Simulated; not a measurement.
# Gd3Ag3Ge3, PBE: a self-consistent calculation at fixed positions

Program: an electronic-structure code (development build), plane waves with its own PAW datasets. The cell matches entry 1509361 of the Crystallography Open Database, at 0.989 times its volume per atom.

## Input

Lengths are in Å, energies in eV and positions fractional. Keys for the starting density, mixing and convergence are left out.

```yaml
crystal:
  lattice:
    - [7.138408, 0.0, 0.0]
    - [-3.569204, 6.182044, 0.0]
    - [0.0, 0.0, 4.21815]
  atoms:
    - { symbol: Gd, position: [0.41674, 0.0, 0.0] }
    - { symbol: Gd, position: [0.58326, 0.58326, 0.0] }
    - { symbol: Gd, position: [0.0, 0.41674, 0.0] }
    - { symbol: Ag, position: [0.75131, 0.0, 0.5] }
    - { symbol: Ag, position: [0.24869, 0.24869, 0.5] }
    - { symbol: Ag, position: [0.0, 0.75131, 0.5] }
    - { symbol: Ge, position: [0.6667, 0.3333, 0.5] }
    - { symbol: Ge, position: [0.3333, 0.6667, 0.5] }
    - { symbol: Ge, position: [0.0, 0.0, 0.0] }
kpoints:
  mp_grid: { grid: [3, 3, 4], shift: [0.0, 0.0, 0.0] }
magnetization:
  spin_polarized: false
scf:
  occupations: { method: fermi_dirac }
  lower_state_search: "off"
hamiltonian:
  pseudopotentials: { kind: paw }
  xc: pbe
basis:
  ecutwfc: 420
```

## Result

- Free energy: -63637.5867 eV per cell, -7070.8430 eV per atom (its zero depends on the PAW datasets)
- Energy extrapolated to zero smearing: -63636.3132 eV per cell
- Valence electrons: 153
- k-points at the start of the run: 12
- Spin: not polarised

Electrons near each atom are the smooth valence density's integral over a sphere (radii in Å: Gd 1.40, Ag 1.40, Ge 1.40). The spheres may overlap, only waves up to 11 Å⁻¹ are summed, and the values aren't ionic charges.

| Atom | Electrons |
|---|---|
| Gd 1 | 15.89 |
| Gd 2 | 15.89 |
| Gd 3 | 15.89 |
| Ag 4 | 18.14 |
| Ag 5 | 18.14 |
| Ag 6 | 18.14 |
| Ge 7 | 13.11 |
| Ge 8 | 13.11 |
| Ge 9 | 13.02 |

Long-wave Fourier components of the smooth valence density, as its integral over the cell times exp(-iG·r), in electrons:

| h k l | d, Å | Re | Im |
|---|---|---|---|
| 0 1 0 | 6.182 | 6.01 | 0.00 |
| 1 0 0 | 6.182 | 6.01 | 0.00 |
| 1 -1 0 | 6.182 | 6.00 | 0.00 |
| 0 0 1 | 4.218 | -17.4 | 0.00 |
| 1 1 0 | 3.569 | 3.32 | 5.56 |
| 1 -2 0 | 3.569 | 3.32 | 5.56 |
| 2 -1 0 | 3.569 | 3.32 | -5.56 |
| 0 1 1 | 3.484 | -1.76 | 0.00 |
| 0 1 -1 | 3.484 | -1.76 | 0.00 |
| 1 0 1 | 3.484 | -1.76 | 0.00 |
| 1 0 -1 | 3.484 | -1.76 | 0.00 |
| 1 -1 1 | 3.484 | -1.75 | 0.00 |
| 1 -1 -1 | 3.484 | -1.75 | 0.00 |
| 0 2 0 | 3.091 | 8.57 | 0.00 |

This state isn't known to be the ground state.
